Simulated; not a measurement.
# Yb3Tb3Pb3, PBE +U: a self-consistent calculation at fixed positions

Program: an electronic-structure code (development build), plane waves with its own PAW datasets. The cell is a known structure type with other elements put in, at an estimated volume. It was generated, and needn't be a real material.

## Input

Lengths are in Å, energies in eV and positions fractional. Keys for the starting density, mixing and convergence are left out.

```yaml
crystal:
  lattice:
    - [2.64489089, 4.58108309, 0.0]
    - [-2.64489089, 4.58108309, 0.0]
    - [0.0, 0.0, 11.74658623]
  atoms:
    - { symbol: Yb, position: [0.0, 0.0, 0.3334], spin: 1.0 }
    - { symbol: Yb, position: [0.0, 0.0, 0.6666], spin: 1.0 }
    - { symbol: Yb, position: [0.0, 0.0, 0.0], spin: 1.0 }
    - { symbol: Tb, position: [0.3333, 0.3334, 0.196], spin: 6.0 }
    - { symbol: Tb, position: [0.3334, 0.3333, 0.804], spin: 6.0 }
    - { symbol: Tb, position: [0.6667, 0.6666, 0.5], spin: 6.0 }
    - { symbol: Pb, position: [0.6667, 0.6666, 0.1544] }
    - { symbol: Pb, position: [0.6666, 0.6667, 0.8456] }
    - { symbol: Pb, position: [0.3333, 0.3334, 0.5] }
kpoints:
  mp_grid: { grid: [4, 4, 2], shift: [0.0, 0.0, 0.5] }
magnetization:
  spin_polarized: true
scf:
  occupations: { method: fermi_dirac }
hamiltonian:
  pseudopotentials: { kind: paw }
  xc: pbe
  hubbard:
    projectors: all-electron-ortho-atomic
    sites:
      - { species: Tb, l: f, u_eff: 4.56 }
      - { species: Yb, l: f, u_eff: 5.81 }
basis:
  ecutwfc: 420
```

## Result

- Free energy: -106936.2837 eV per cell, -11881.8093 eV per atom (its zero depends on the PAW datasets)
- Energy extrapolated to zero smearing: -106936.1961 eV per cell
- Valence electrons: 171
- k-points at the start of the run: 16
- Spin: collinear
- Total spin moment of the cell: about 19.2 μB

Electrons near each atom are the smooth valence density's integral over a sphere (radii in Å: Yb 1.40, Tb 1.40, Pb 1.40). The spheres may overlap, only waves up to 11 Å⁻¹ are summed, and the values aren't ionic charges. The spin moments are the program's own, from other spheres that don't overlap.

| Atom | Electrons | Spin moment, μB |
|---|---|---|
| Yb 1 | 22.09 | 0.02 |
| Yb 2 | 22.09 | 0.02 |
| Yb 3 | 22.04 | 0.03 |
| Tb 4 | 16.70 | 6.17 |
| Tb 5 | 16.70 | 6.17 |
| Tb 6 | 16.70 | 6.18 |
| Pb 7 | 12.17 | -0.03 |
| Pb 8 | 12.17 | -0.03 |
| Pb 9 | 12.20 | -0.03 |

Long-wave Fourier components of the smooth valence density, as its integral over the cell times exp(-iG·r), in electrons:

| h k l | d, Å | Re | Im |
|---|---|---|---|
| 0 0 1 | 11.747 | -4.35 | 0.00 |
| 0 0 2 | 5.873 | -5.73 | 0.00 |
| 0 1 0 | 4.581 | 21.8 | -3.65 |
| 1 0 0 | 4.581 | 21.8 | -3.65 |
| 1 1 0 | 4.581 | 21.9 | 3.65 |
| 0 1 1 | 4.268 | 1.74 | -1.98 |
| 0 1 -1 | 4.268 | 1.74 | -2.01 |
| 1 0 1 | 4.268 | 1.72 | -2.01 |
| 1 0 -1 | 4.268 | 1.73 | -1.98 |
| 1 1 1 | 4.268 | 1.73 | 2.00 |
| 1 1 -1 | 4.268 | 1.73 | 2.00 |
| 0 0 3 | 3.916 | -8.47 | 0.00 |
| 0 1 2 | 3.612 | 2.40 | 15.4 |
| 0 1 -2 | 3.612 | 2.40 | 15.4 |

This state isn't known to be the ground state. An open f shell has many self-consistent states, and a run often ends in a higher one.
